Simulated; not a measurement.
# Co2Nb2O8, a composed functional: a self-consistent calculation at fixed positions

Program: an electronic-structure code (development build), plane waves with its own PAW datasets. The cell is strained, with displaced atoms. It was generated, and needn't be a real material.

## Input

Lengths are in Å, energies in eV and positions fractional. Keys for the starting density, mixing and convergence are left out.

```yaml
crystal:
  lattice:
    - [-0.025402, 3.746789, 0.01905]
    - [6.203815, -1.914486, 0.063446]
    - [1.935451, -0.044883, -6.23371]
  atoms:
    - { symbol: Co, position: [0.18807, 0.385643, 0.20407] }
    - { symbol: Co, position: [0.81301, 0.620176, 0.800783] }
    - { symbol: Nb, position: [0.090385, 0.203013, 0.767715] }
    - { symbol: Nb, position: [0.899099, 0.793654, 0.232475] }
    - { symbol: O, position: [0.259458, 0.529888, 0.861337] }
    - { symbol: O, position: [0.753605, 0.475316, 0.14548] }
    - { symbol: O, position: [0.365396, 0.725459, 0.1916] }
    - { symbol: O, position: [0.648218, 0.278278, 0.799186] }
    - { symbol: O, position: [0.062004, 0.116999, 0.129535] }
    - { symbol: O, position: [0.931596, 0.878085, 0.866137] }
    - { symbol: O, position: [0.130007, 0.270157, 0.486053] }
    - { symbol: O, position: [0.869656, 0.722717, 0.513255] }
kpoints:
  mp_grid: { grid: [5, 3, 3], shift: [0.5, 0.0, 0.0] }
magnetization:
  spin_polarized: false
scf:
  occupations: { method: cold, width: 0.0188 }
  lower_state_search: "off"
hamiltonian:
  pseudopotentials: { kind: paw }
  xc: { exchange: { b88: 0.54, rpbe: 0.46 }, correlation: pbe }
basis:
  ecutwfc: 420
```

## Result

- Free energy: -23945.4778 eV per cell, -1995.4565 eV per atom (its zero depends on the PAW datasets)
- Energy extrapolated to zero smearing: -23945.4778 eV per cell
- Valence electrons: 108
- k-points at the start of the run: 23
- Spin: not polarised

Electrons near each atom are the smooth valence density's integral over a sphere (radii in Å: Co 1.39, Nb 1.40, O 0.95). The spheres may overlap, only waves up to 11 Å⁻¹ are summed, and the values aren't ionic charges.

| Atom | Electrons |
|---|---|
| Co 1 | 17.58 |
| Co 2 | 17.67 |
| Nb 3 | 12.29 |
| Nb 4 | 12.34 |
| O 5 | 5.63 |
| O 6 | 5.65 |
| O 7 | 5.80 |
| O 8 | 5.81 |
| O 9 | 5.76 |
| O 10 | 5.79 |
| O 11 | 5.83 |
| O 12 | 5.82 |

Long-wave Fourier components of the smooth valence density, as its integral over the cell times exp(-iG·r), in electrons:

| h k l | d, Å | Re | Im |
|---|---|---|---|
| 0 0 1 | 6.256 | 18.9 | -0.10 |
| 0 1 0 | 5.934 | -23.2 | 0.77 |
| 0 1 1 | 5.091 | -4.39 | 1.54 |
| 0 1 -1 | 3.798 | -5.98 | 0.24 |
| 1 -1 0 | 3.583 | 28.5 | 0.57 |
| 1 0 0 | 3.563 | 32.4 | 0.86 |
| 1 -1 -1 | 3.246 | -15.4 | 0.25 |
| 1 0 1 | 3.202 | -16.0 | 0.43 |
| 0 1 2 | 3.164 | 5.38 | -0.29 |
| 0 0 2 | 3.128 | -35.1 | 0.34 |
| 0 2 1 | 3.037 | 35.0 | -1.46 |
| 1 0 -1 | 3.000 | 18.7 | -0.06 |
| 1 -1 1 | 2.988 | 17.2 | 0.41 |
| 0 2 0 | 2.967 | -16.8 | -0.75 |

This state isn't known to be the ground state.
